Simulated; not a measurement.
# O6W2, HSE06: a self-consistent calculation at fixed positions

Program: an electronic-structure code (development build), plane waves with its own PAW datasets. The cell is strained, with displaced atoms. It was generated, and needn't be a real material.

## Input

Lengths are in Å, energies in eV and positions fractional. Keys for the starting density, mixing and convergence are left out.

```yaml
crystal:
  lattice:
    - [5.62226792, -0.00368512, -0.00103425]
    - [-0.00368512, 5.61862438, -5.317e-05]
    - [-0.00069688, -3.582e-05, 3.78646354]
  atoms:
    - { symbol: O, position: [0.23317995, 0.23829356, 0.46343414] }
    - { symbol: O, position: [0.74782675, 0.74535903, 0.51430514] }
    - { symbol: W, position: [0.25987673, 0.26324378, 0.94297657] }
    - { symbol: W, position: [0.72494367, 0.7355743, 0.08064157] }
    - { symbol: O, position: [0.00769597, 0.99282188, 0.97986031] }
    - { symbol: O, position: [0.51396463, 0.01739135, 0.01110972] }
    - { symbol: O, position: [0.4993118, 0.50082277, 0.99389027] }
    - { symbol: O, position: [0.01573149, 0.50172068, 0.01529879] }
kpoints:
  mp_grid: { grid: [2, 2, 4], shift: [0, 0, 0] }
magnetization:
  spin_polarized: false
scf:
  occupations: { method: fermi_dirac, width: 0.02 }
hamiltonian:
  pseudopotentials: { kind: paw }
  xc: hse06
basis:
  ecutwfc: 420
```

## Result

The hybrid ran on the mesh above. Its free energy and density were then corrected to a 3×3×5 mesh, by adding the change that a PBE run showed between the two meshes.

- Free energy: -24173.7832 eV per cell, -3021.7229 eV per atom (its zero depends on the PAW datasets)
- Valence electrons: 64
- k-points at the start of the run: 12
- Spin: not polarised

Electrons near each atom are the smooth valence density's integral over a sphere (radii in Å: O 0.95, W 1.40). The spheres may overlap, only waves up to 11 Å⁻¹ are summed, and the values aren't ionic charges.

| Atom | Electrons |
|---|---|
| O 1 | 5.83 |
| O 2 | 5.96 |
| W 3 | 13.01 |
| W 4 | 13.33 |
| O 5 | 5.61 |
| O 6 | 5.72 |
| O 7 | 5.86 |
| O 8 | 5.70 |

Long-wave Fourier components of the smooth valence density, as its integral over the cell times exp(-iG·r), in electrons:

| h k l | d, Å | Re | Im |
|---|---|---|---|
| 1 0 0 | 5.622 | -1.72 | -0.52 |
| 0 1 0 | 5.619 | -1.53 | -0.33 |
| 1 -1 0 | 3.977 | 28.0 | 0.82 |
| 1 1 0 | 3.972 | -27.4 | -0.50 |
| 0 0 1 | 3.787 | 25.8 | -1.90 |
| 1 0 -1 | 3.141 | -6.60 | -1.48 |
| 1 0 1 | 3.140 | 2.82 | -0.30 |
| 0 1 -1 | 3.140 | -6.05 | -1.29 |
| 0 1 1 | 3.140 | 3.27 | -0.19 |
| 2 0 0 | 2.811 | -4.08 | -4.28 |
| 0 2 0 | 2.809 | -4.23 | -1.65 |
| 1 -1 -1 | 2.743 | 2.80 | 0.51 |
| 1 -1 1 | 2.742 | 3.34 | 0.30 |
| 1 1 -1 | 2.741 | -1.69 | -1.14 |

This state isn't known to be the ground state.
